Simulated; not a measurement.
# Ba2Ti2O6, r2SCAN: a self-consistent calculation at fixed positions

Program: an electronic-structure code (development build), plane waves with its own PAW datasets. The cell matches entry 1513252 of the Crystallography Open Database, at 1.009 times its volume per atom.

## Input

Lengths are in Å, energies in eV and positions fractional. Keys for the starting density, mixing and convergence are left out.

```yaml
crystal:
  lattice:
    - [8.00493459, 0.0, 0.0]
    - [0.0, 4.00246729, 0.0]
    - [0.0, 0.0, 4.05331934]
  atoms:
    - { symbol: Ba, position: [0.0, 0.0, 0.0] }
    - { symbol: Ba, position: [0.5, 0.0, 0.0] }
    - { symbol: Ti, position: [0.25, 0.5, 0.476] }
    - { symbol: Ti, position: [0.75, 0.5, 0.476] }
    - { symbol: O, position: [0.25, 0.5, 0.043] }
    - { symbol: O, position: [0.75, 0.5, 0.043] }
    - { symbol: O, position: [0.0, 0.5, 0.533] }
    - { symbol: O, position: [0.5, 0.5, 0.533] }
    - { symbol: O, position: [0.25, 0.0, 0.533] }
    - { symbol: O, position: [0.75, 0.0, 0.533] }
kpoints:
  mp_grid: { grid: [3, 5, 5], shift: [0.0, 0.0, 0.5] }
magnetization:
  spin_polarized: true
scf:
  occupations: { method: fermi_dirac, width: 0.1173 }
hamiltonian:
  pseudopotentials: { kind: paw }
  xc: r2scan
basis:
  ecutwfc: 500
```

## Result

- Free energy: -20367.5479 eV per cell, -2036.7548 eV per atom (its zero depends on the PAW datasets)
- Energy extrapolated to zero smearing: -20367.5478 eV per cell
- Valence electrons: 80
- k-points at the start of the run: 18
- Spin: collinear, with every site's spin moment under 0.01 μB

Electrons near each atom are the smooth valence density's integral over a sphere (radii in Å: Ba 1.40, Ti 1.40, O 0.95). The spheres may overlap, only waves up to 11 Å⁻¹ are summed, and the values aren't ionic charges.

| Atom | Electrons |
|---|---|
| Ba 1 | 7.44 |
| Ba 2 | 7.44 |
| Ti 3 | 11.90 |
| Ti 4 | 11.90 |
| O 5 | 5.78 |
| O 6 | 5.78 |
| O 7 | 5.74 |
| O 8 | 5.74 |
| O 9 | 5.74 |
| O 10 | 5.74 |

Long-wave Fourier components of the smooth valence density, as its integral over the cell times exp(-iG·r), in electrons:

| h k l | d, Å | Re | Im |
|---|---|---|---|
| 0 0 1 | 4.053 | -16.9 | -1.13 |
| 2 0 0 | 4.003 | -17.0 | 0.00 |
| 0 1 0 | 4.003 | -17.0 | 0.00 |
| 2 0 1 | 2.848 | 11.3 | 4.48 |
| 2 0 -1 | 2.848 | 11.3 | -4.48 |
| 0 1 1 | 2.848 | 11.3 | 4.48 |
| 0 1 -1 | 2.848 | 11.3 | -4.48 |
| 2 1 0 | 2.830 | 10.9 | 0.00 |
| 2 -1 0 | 2.830 | 10.9 | 0.00 |
| 2 1 1 | 2.321 | 13.8 | -6.78 |
| 2 1 -1 | 2.321 | 13.8 | 6.78 |
| 2 -1 1 | 2.321 | 13.8 | -6.78 |
| 2 -1 -1 | 2.321 | 13.8 | 6.78 |
| 0 0 2 | 2.027 | 27.9 | -5.44 |

This state isn't known to be the ground state.
